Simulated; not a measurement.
# Te8Rb2Gd2, PBE: a self-consistent calculation at fixed positions

Program: an electronic-structure code (development build), plane waves with its own PAW datasets. The cell matches entry 1535173 of the Crystallography Open Database, at 1.001 times its volume per atom.

## Input

Lengths are in Å, energies in eV and positions fractional. Keys for the starting density, mixing and convergence are left out.

```yaml
crystal:
  lattice:
    - [6.86149132, 0.0, 0.0]
    - [0.0, 6.86149132, 0.0]
    - [0.0, 0.0, 9.00397555]
  atoms:
    - { symbol: Te, position: [0.60675, 0.10675, 0.29696] }
    - { symbol: Te, position: [0.39325, 0.60675, 0.29696] }
    - { symbol: Te, position: [0.89325, 0.39325, 0.29696] }
    - { symbol: Te, position: [0.10675, 0.89325, 0.29696] }
    - { symbol: Te, position: [0.60675, 0.39325, 0.70304] }
    - { symbol: Te, position: [0.39325, 0.89325, 0.70304] }
    - { symbol: Te, position: [0.89325, 0.10675, 0.70304] }
    - { symbol: Te, position: [0.10675, 0.60675, 0.70304] }
    - { symbol: Rb, position: [0.25, 0.25, 0.0] }
    - { symbol: Rb, position: [0.75, 0.75, 0.0] }
    - { symbol: Gd, position: [0.25, 0.25, 0.5], spin: 7.0 }
    - { symbol: Gd, position: [0.75, 0.75, 0.5], spin: -7.0 }
kpoints:
  mp_grid: { grid: [3, 3, 2], shift: [0.0, 0.0, 0.5] }
magnetization:
  spin_polarized: true
scf:
  occupations: { method: fermi_dirac }
hamiltonian:
  pseudopotentials: { kind: paw }
  xc: pbe
basis:
  ecutwfc: 420
```

## Result

- Free energy: -81050.2322 eV per cell, -6754.1860 eV per atom (its zero depends on the PAW datasets)
- Energy extrapolated to zero smearing: -81050.1957 eV per cell
- Valence electrons: 182
- k-points at the start of the run: 3
- Spin: collinear
- Total spin moment of the cell: about 0.0 μB

Electrons near each atom are the smooth valence density's integral over a sphere (radii in Å: Te 1.40, Rb 1.40, Gd 1.40). The spheres may overlap, only waves up to 11 Å⁻¹ are summed, and the values aren't ionic charges. The spin moments are the program's own, from other spheres that don't overlap.

| Atom | Electrons | Spin moment, μB |
|---|---|---|
| Te 1 | 14.12 | 0.00 |
| Te 2 | 14.12 | 0.00 |
| Te 3 | 14.12 | 0.00 |
| Te 4 | 14.12 | 0.00 |
| Te 5 | 14.12 | 0.00 |
| Te 6 | 14.12 | 0.00 |
| Te 7 | 14.12 | 0.00 |
| Te 8 | 14.12 | 0.00 |
| Rb 9 | 7.46 | 0.00 |
| Rb 10 | 7.46 | 0.00 |
| Gd 11 | 15.65 | 6.92 |
| Gd 12 | 15.65 | -6.92 |

Long-wave Fourier components of the smooth valence density, as its integral over the cell times exp(-iG·r), in electrons:

| h k l | d, Å | Re | Im |
|---|---|---|---|
| 0 0 1 | 9.004 | -51.9 | 0.00 |
| 1 1 0 | 4.852 | -1.49 | 0.00 |
| 1 -1 0 | 4.852 | 1.49 | 0.00 |
| 0 0 2 | 4.502 | -42.5 | 0.00 |
| 1 1 1 | 4.271 | 3.93 | 0.00 |
| 1 1 -1 | 4.271 | 3.93 | 0.00 |
| 1 -1 1 | 4.271 | -3.93 | 0.00 |
| 1 -1 -1 | 4.271 | -3.93 | 0.00 |
| 0 2 0 | 3.431 | -13.6 | 0.00 |
| 2 0 0 | 3.431 | -13.6 | 0.00 |
| 1 1 2 | 3.300 | -57.5 | 0.00 |
| 1 1 -2 | 3.300 | -57.5 | 0.00 |
| 1 -1 2 | 3.300 | 57.5 | 0.00 |
| 1 -1 -2 | 3.300 | 57.5 | 0.00 |

This state isn't known to be the ground state.
